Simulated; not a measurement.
# Nd4Au2, HSE06: a self-consistent calculation at fixed positions

Program: an electronic-structure code (development build), plane waves with its own PAW datasets. The cell is a known structure type with other elements put in, at an estimated volume. It was generated, and needn't be a real material.

## Input

Lengths are in Å, energies in eV and positions fractional. Keys for the starting density, mixing and convergence are left out.

```yaml
crystal:
  lattice:
    - [0.0, 0.0, 6.031347]
    - [3.757381, -3.757381, 3.015674]
    - [3.757381, 3.757381, -3.015674]
  atoms:
    - { symbol: Nd, position: [0.6588, 0.5, 0.8176], spin: 3.0 }
    - { symbol: Nd, position: [0.1588, 0.1824, 0.5], spin: 3.0 }
    - { symbol: Nd, position: [0.3412, 0.5, 0.1824], spin: 3.0 }
    - { symbol: Nd, position: [0.8412, 0.8176, 0.5], spin: 3.0 }
    - { symbol: Au, position: [0.25, 0.0, 0.0], spin: 0.0 }
    - { symbol: Au, position: [0.75, 0.0, 0.0], spin: 0.0 }
kpoints:
  mp_grid: { grid: [2, 2, 2], shift: [0, 0, 0] }
magnetization:
  spin_polarized: true
scf:
  occupations: { method: fermi_dirac }
hamiltonian:
  pseudopotentials: { kind: paw }
  xc: hse06
basis:
  ecutwfc: 420
```

## Result

The hybrid ran on the mesh above. Its free energy and density were then corrected to a 4×4×4 mesh, by adding the change that a PBE run showed between the two meshes.

- Free energy: -55642.7711 eV per cell, -9273.7952 eV per atom (its zero depends on the PAW datasets)
- Valence electrons: 94
- Spin: collinear
- Total spin moment of the cell: about 14.6 μB

Electrons near each atom are the smooth valence density's integral over a sphere (radii in Å: Nd 1.40, Au 1.40). The spheres may overlap, only waves up to 11 Å⁻¹ are summed, and the values aren't ionic charges. The spin moments are the program's own, from other spheres that don't overlap.

| Atom | Electrons | Spin moment, μB |
|---|---|---|
| Nd 1 | 11.44 | 3.29 |
| Nd 2 | 11.44 | 3.29 |
| Nd 3 | 11.44 | 3.29 |
| Nd 4 | 11.44 | 3.29 |
| Au 5 | 17.92 | 0.01 |
| Au 6 | 17.92 | 0.01 |

Long-wave Fourier components of the smooth valence density, as its integral over the cell times exp(-iG·r), in electrons:

| h k l | d, Å | Re | Im |
|---|---|---|---|
| 0 1 0 | 5.314 | 20.0 | 0.00 |
| 0 0 1 | 5.314 | 20.0 | 0.00 |
| 0 1 1 | 3.757 | 14.2 | 0.00 |
| 0 1 -1 | 3.757 | 14.2 | 0.00 |
| 2 1 -1 | 3.016 | 2.34 | 0.00 |
| 1 2 0 | 2.936 | -19.2 | 0.00 |
| 1 1 1 | 2.936 | 19.2 | 0.00 |
| 1 2 -1 | 2.936 | 19.2 | 0.00 |
| 1 -1 0 | 2.936 | 19.2 | 0.00 |
| 1 -1 -1 | 2.936 | -19.2 | 0.00 |
| 1 0 1 | 2.936 | -19.2 | 0.00 |
| 1 0 -2 | 2.936 | 19.2 | 0.00 |
| 1 1 -2 | 2.936 | -19.2 | 0.00 |
| 0 2 0 | 2.657 | 24.4 | 0.00 |

This state isn't known to be the ground state. A hybrid can settle in a wrong state on a partly filled d or f shell, so these values are doubtful.
